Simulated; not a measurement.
# I2C6Si2H4, PBE: a self-consistent calculation at fixed positions

Program: an electronic-structure code (development build), plane waves with its own PAW datasets. The cell is a known structure type with other elements put in, then strained and with its atoms displaced. It was generated, and needn't be a real material.

## Input

Lengths are in Å, energies in eV and positions fractional. Keys for the starting density, mixing and convergence are left out.

```yaml
crystal:
  lattice:
    - [4.439784, 0.055889, 0.049431]
    - [-0.355924, 7.731447, 0.106062]
    - [-1.332298, -3.230434, 7.180821]
  atoms:
    - { symbol: I, position: [0.828483, 0.284154, 0.680027] }
    - { symbol: I, position: [0.17034, 0.713364, 0.321943] }
    - { symbol: C, position: [0.953121, 0.450753, 0.538343] }
    - { symbol: C, position: [0.042375, 0.549261, 0.45647] }
    - { symbol: Si, position: [0.625233, 0.085299, 0.889663] }
    - { symbol: Si, position: [0.370854, 0.91363, 0.110287] }
    - { symbol: C, position: [0.610162, 0.890029, 0.847259] }
    - { symbol: C, position: [0.384613, 0.111579, 0.146822] }
    - { symbol: H, position: [0.697424, 0.794194, 0.727851] }
    - { symbol: H, position: [0.30423, 0.205136, 0.271573] }
    - { symbol: C, position: [0.493981, 0.809938, 0.961745] }
    - { symbol: C, position: [0.512875, 0.192504, 0.037526] }
    - { symbol: H, position: [0.479314, 0.650031, 0.926333] }
    - { symbol: H, position: [0.508117, 0.345525, 0.073608] }
kpoints:
  mp_grid: { grid: [4, 3, 3], shift: [0.5, 0.0, 0.0] }
magnetization:
  spin_polarized: false
scf:
  occupations: { method: fermi_dirac, width: 0.0148 }
  lower_state_search: "off"
hamiltonian:
  pseudopotentials: { kind: paw }
  xc: pbe
basis:
  ecutwfc: 420
```

## Result

- Free energy: -17840.7690 eV per cell, -1274.3406 eV per atom (its zero depends on the PAW datasets)
- Energy extrapolated to zero smearing: -17840.7685 eV per cell
- Valence electrons: 70
- k-points at the start of the run: 18
- Spin: not polarised

Electrons near each atom are the smooth valence density's integral over a sphere (radii in Å: I 1.40, C 1.06, Si 1.40, H 0.66). The spheres may overlap, only waves up to 11 Å⁻¹ are summed, and the values aren't ionic charges.

| Atom | Electrons |
|---|---|
| I 1 | 15.10 |
| I 2 | 15.13 |
| C 3 | 4.13 |
| C 4 | 4.17 |
| Si 5 | 6.09 |
| Si 6 | 5.94 |
| C 7 | 4.77 |
| C 8 | 4.73 |
| H 9 | 0.84 |
| H 10 | 0.84 |
| C 11 | 4.77 |
| C 12 | 4.86 |
| H 13 | 0.78 |
| H 14 | 0.84 |

Long-wave Fourier components of the smooth valence density, as the integral over the cell of the density times exp(-iG·r), in electrons:

| h k l | d, Å | Re | Im |
|---|---|---|---|
| 0 0 1 | 7.240 | -2.55 | 0.07 |
| 0 1 0 | 7.107 | -0.54 | -0.10 |
| 0 1 -1 | 6.520 | -2.87 | -0.63 |
| 1 0 0 | 4.358 | 1.99 | 0.10 |
| 0 1 1 | 4.295 | 32.8 | 0.12 |
| 1 0 -1 | 4.091 | 3.59 | 0.24 |
| 0 1 -2 | 3.910 | 23.2 | 0.42 |
| 1 -1 0 | 3.902 | -34.3 | 0.00 |
| 0 2 -1 | 3.847 | 16.3 | 0.34 |
| 1 1 -1 | 3.754 | -22.6 | -0.22 |
| 0 0 2 | 3.620 | -6.23 | 0.28 |
| 0 2 0 | 3.554 | -19.5 | -0.26 |
| 1 1 0 | 3.553 | 4.04 | 0.17 |
| 1 -1 1 | 3.505 | -3.24 | -0.08 |

This state isn't known to be the ground state.
